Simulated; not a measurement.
# Cd8Tm4, r2SCAN +U: a self-consistent calculation at fixed positions

Program: an electronic-structure code (development build), plane waves with its own PAW datasets. The cell is a known structure type with other elements put in, at an estimated volume. It was generated, and needn't be a real material.

## Input

Lengths are in Å, energies in eV and positions fractional. Keys for the starting density, mixing and convergence are left out.

```yaml
crystal:
  lattice:
    - [2.464034, 3.8625239, 4.22270754]
    - [-7.39209999, 3.8625239, 4.22270754]
    - [2.46403299, 3.8625239, -4.22270754]
  atoms:
    - { symbol: Cd, position: [0.186, 0.019, 0.871], spin: 0.0 }
    - { symbol: Cd, position: [0.686, 0.519, 0.871], spin: 0.0 }
    - { symbol: Cd, position: [0.398, 0.231, 0.295], spin: 0.0 }
    - { symbol: Cd, position: [0.898, 0.731, 0.295], spin: 0.0 }
    - { symbol: Cd, position: [0.314, 0.481, 0.129], spin: 0.0 }
    - { symbol: Cd, position: [0.814, 0.981, 0.129], spin: 0.0 }
    - { symbol: Cd, position: [0.102, 0.269, 0.705], spin: 0.0 }
    - { symbol: Cd, position: [0.602, 0.769, 0.705], spin: 0.0 }
    - { symbol: Tm, position: [0.185, 0.625, 0.69], spin: 2.0 }
    - { symbol: Tm, position: [0.685, 0.125, 0.69], spin: -2.0 }
    - { symbol: Tm, position: [0.315, 0.875, 0.31], spin: 2.0 }
    - { symbol: Tm, position: [0.815, 0.375, 0.31], spin: -2.0 }
kpoints:
  mp_grid: { grid: [3, 2, 3], shift: [0.0, 0.0, 0.5] }
magnetization:
  spin_polarized: true
scf:
  occupations: { method: fermi_dirac }
hamiltonian:
  pseudopotentials: { kind: paw }
  xc: r2scan
  hubbard:
    projectors: all-electron-ortho-atomic
    sites: [{ species: Tm, l: f, u_eff: 2.16 }]
basis:
  ecutwfc: 500
```

## Result

- Free energy: -117839.8204 eV per cell, -9819.9850 eV per atom (its zero depends on the PAW datasets)
- Energy extrapolated to zero smearing: -117839.5957 eV per cell
- Valence electrons: 252
- k-points at the start of the run: 10
- Spin: collinear

Electrons near each atom are the smooth valence density's integral over a sphere (radii in Å: Cd 1.40, Tm 1.40). The spheres may overlap, only waves up to 11 Å⁻¹ are summed, and the values aren't ionic charges. The spin moments are the program's own, from other spheres that don't overlap.

| Atom | Electrons | Spin moment, μB |
|---|---|---|
| Cd 1 | 18.81 | 0.00 |
| Cd 2 | 18.81 | 0.00 |
| Cd 3 | 18.81 | 0.00 |
| Cd 4 | 18.81 | 0.00 |
| Cd 5 | 18.81 | 0.00 |
| Cd 6 | 18.81 | 0.00 |
| Cd 7 | 18.81 | 0.00 |
| Cd 8 | 18.81 | 0.00 |
| Tm 9 | 20.65 | 1.40 |
| Tm 10 | 20.65 | -1.40 |
| Tm 11 | 20.65 | 1.40 |
| Tm 12 | 20.65 | -1.40 |

Long-wave Fourier components of the smooth valence density, as the integral over the cell of the density times exp(-iG·r), in electrons:

| h k l | d, Å | Re | Im |
|---|---|---|---|
| 0 0 1 | 5.700 | -0.64 | 0.00 |
| 1 1 0 | 5.700 | 0.62 | 0.00 |
| 1 -1 0 | 4.256 | -4.00 | 0.00 |
| 0 2 -1 | 4.256 | -3.98 | 0.00 |
| 1 1 -1 | 4.223 | -11.5 | 0.00 |
| 1 1 1 | 3.862 | 39.6 | 0.00 |
| 1 -1 -1 | 2.962 | 64.5 | 0.00 |
| 2 0 0 | 2.962 | -64.5 | 0.00 |
| 1 3 -1 | 2.962 | -64.5 | 0.00 |
| 0 2 -2 | 2.962 | 64.4 | 0.00 |
| 0 2 1 | 2.860 | 103 | 0.00 |
| 2 0 1 | 2.860 | 103 | 0.00 |
| 1 3 0 | 2.860 | 103 | 0.00 |
| 1 -1 2 | 2.860 | 103 | 0.00 |

This state isn't known to be the ground state. An open f shell has many self-consistent states, and a run often ends in a higher one.
